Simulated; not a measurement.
# SrNb3O6, ωPBEh: a self-consistent calculation at fixed positions

Program: an electronic-structure code (development build), plane waves with its own PAW datasets. The cell is a known structure type with other elements put in, at an estimated volume. It was generated, and needn't be a real material.

## Input

Lengths are in Å, energies in eV and positions fractional. Keys for the starting density, mixing and convergence are left out.

```yaml
crystal:
  lattice:
    - [5.563799, 3.212262, 1.133821]
    - [-5.563799, 3.212262, 1.133821]
    - [0.0, -6.424523, 1.133821]
  atoms:
    - { symbol: Sr, position: [0.7871, 0.7871, 0.7871] }
    - { symbol: Nb, position: [0.2862, 0.2863, 0.7965] }
    - { symbol: Nb, position: [0.7965, 0.2862, 0.2863] }
    - { symbol: Nb, position: [0.2863, 0.7965, 0.2862] }
    - { symbol: O, position: [0.0235, 0.7626, 0.5386] }
    - { symbol: O, position: [0.5386, 0.0235, 0.7626] }
    - { symbol: O, position: [0.7626, 0.5386, 0.0235] }
    - { symbol: O, position: [0.5386, 0.7626, 0.0235] }
    - { symbol: O, position: [0.7626, 0.0235, 0.5386] }
    - { symbol: O, position: [0.0235, 0.5386, 0.7626] }
kpoints:
  mp_grid: { grid: [3, 3, 3], shift: [0, 0, 0] }
magnetization:
  spin_polarized: false
scf:
  occupations: { method: cold, width: 0.056 }
hamiltonian:
  pseudopotentials: { kind: paw }
  xc: wpbeh
basis:
  ecutwfc: 420
```

## Result

The hybrid ran on the mesh above. Its free energy and density were then corrected to a 6×6×6 mesh, by adding the change that a PBE run showed between the two meshes.

- Free energy: -20606.9489 eV per cell, -2060.6949 eV per atom (its zero depends on the PAW datasets)
- Valence electrons: 85
- k-points at the start of the run: 6
- Spin: not polarised

Electrons near each atom are the smooth valence density's integral over a sphere (radii in Å: Sr 1.40, Nb 1.40, O 0.95). The spheres may overlap, only waves up to 11 Å⁻¹ are summed, and the values aren't ionic charges.

| Atom | Electrons |
|---|---|
| Sr 1 | 8.13 |
| Nb 2 | 11.90 |
| Nb 3 | 11.90 |
| Nb 4 | 11.90 |
| O 5 | 5.86 |
| O 6 | 5.86 |
| O 7 | 5.86 |
| O 8 | 5.86 |
| O 9 | 5.86 |
| O 10 | 5.86 |

Long-wave Fourier components of the smooth valence density, as its integral over the cell times exp(-iG·r), in electrons:

| h k l | d, Å | Re | Im |
|---|---|---|---|
| 0 1 -1 | 5.564 | -12.6 | 0.01 |
| 1 0 -1 | 5.564 | -12.6 | -0.01 |
| 1 -1 0 | 5.564 | -12.6 | 0.01 |
| 1 1 -2 | 3.212 | 4.16 | -0.73 |
| 2 -1 -1 | 3.212 | 4.16 | 0.73 |
| 1 -2 1 | 3.212 | 4.16 | -0.73 |
| 0 0 1 | 3.208 | 0.89 | 8.01 |
| 0 1 0 | 3.208 | 0.89 | 8.01 |
| 1 0 0 | 3.208 | 0.89 | 8.01 |
| 0 2 -2 | 2.782 | 14.1 | 0.00 |
| 2 0 -2 | 2.782 | 14.1 | 0.00 |
| 2 -2 0 | 2.782 | 14.1 | 0.00 |
| 1 -1 1 | 2.779 | 6.86 | 13.1 |
| 1 -1 -1 | 2.779 | 6.86 | -13.1 |

This state isn't known to be the ground state.
